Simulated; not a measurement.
# GdRh3Si, PBE: a self-consistent calculation at fixed positions

Program: an electronic-structure code (development build), plane waves with its own PAW datasets. The cell is a known structure type with other elements put in, then strained and with its atoms displaced. It was generated, and needn't be a real material.

## Input

Lengths are in Å, energies in eV and positions fractional. Keys for the starting density, mixing and convergence are left out.

```yaml
crystal:
  lattice:
    - [4.25343, -0.017465, 0.007562]
    - [-0.017465, 4.25195, 0.069282]
    - [0.007562, 0.069282, 4.234327]
  atoms:
    - { symbol: Gd, position: [0.004913, 0.998701, 0.022004] }
    - { symbol: Rh, position: [0.991225, 0.496585, 0.498157] }
    - { symbol: Rh, position: [0.492738, 0.009579, 0.497755] }
    - { symbol: Rh, position: [0.487998, 0.500534, 0.98267] }
    - { symbol: Si, position: [0.503861, 0.500134, 0.493305] }
kpoints:
  mp_grid: { grid: [4, 4, 4], shift: [0.5, 0.5, 0.0] }
magnetization:
  spin_polarized: false
scf:
  occupations: { method: fermi_dirac }
  lower_state_search: "off"
hamiltonian:
  pseudopotentials: { kind: paw }
  xc: pbe
basis:
  ecutwfc: 420
```

## Result

- Free energy: -29171.1287 eV per cell, -5834.2257 eV per atom (its zero depends on the PAW datasets)
- Energy extrapolated to zero smearing: -29170.6581 eV per cell
- Valence electrons: 73
- k-points at the start of the run: 32
- Spin: not polarised

Electrons near each atom are the smooth valence density's integral over a sphere (radii in Å: Gd 1.40, Rh 1.40, Si 1.40). The spheres may overlap, only waves up to 11 Å⁻¹ are summed, and the values aren't ionic charges.

| Atom | Electrons |
|---|---|
| Gd 1 | 15.94 |
| Rh 2 | 16.73 |
| Rh 3 | 16.73 |
| Rh 4 | 16.74 |
| Si 5 | 6.09 |

Long-wave Fourier components of the smooth valence density, as its integral over the cell times exp(-iG·r), in electrons:

| h k l | d, Å | Re | Im |
|---|---|---|---|
| 1 0 0 | 4.253 | -2.17 | -1.23 |
| 0 1 0 | 4.250 | -2.21 | -0.95 |
| 0 0 1 | 4.233 | -2.38 | -0.82 |
| 0 1 1 | 3.049 | 0.89 | -1.63 |
| 1 -1 0 | 3.019 | 0.91 | -1.13 |
| 1 0 1 | 3.006 | 0.90 | -3.85 |
| 1 0 -1 | 2.995 | 0.80 | 1.28 |
| 1 1 0 | 2.994 | 0.85 | -0.17 |
| 0 1 -1 | 2.951 | 0.78 | 3.58 |
| 1 -1 -1 | 2.482 | 34.8 | 1.65 |
| 1 1 1 | 2.474 | 34.5 | 1.00 |
| 1 -1 1 | 2.434 | 33.8 | 1.61 |
| 1 1 -1 | 2.415 | 33.7 | 0.98 |
| 2 0 0 | 2.127 | 29.1 | 2.12 |

This state isn't known to be the ground state.
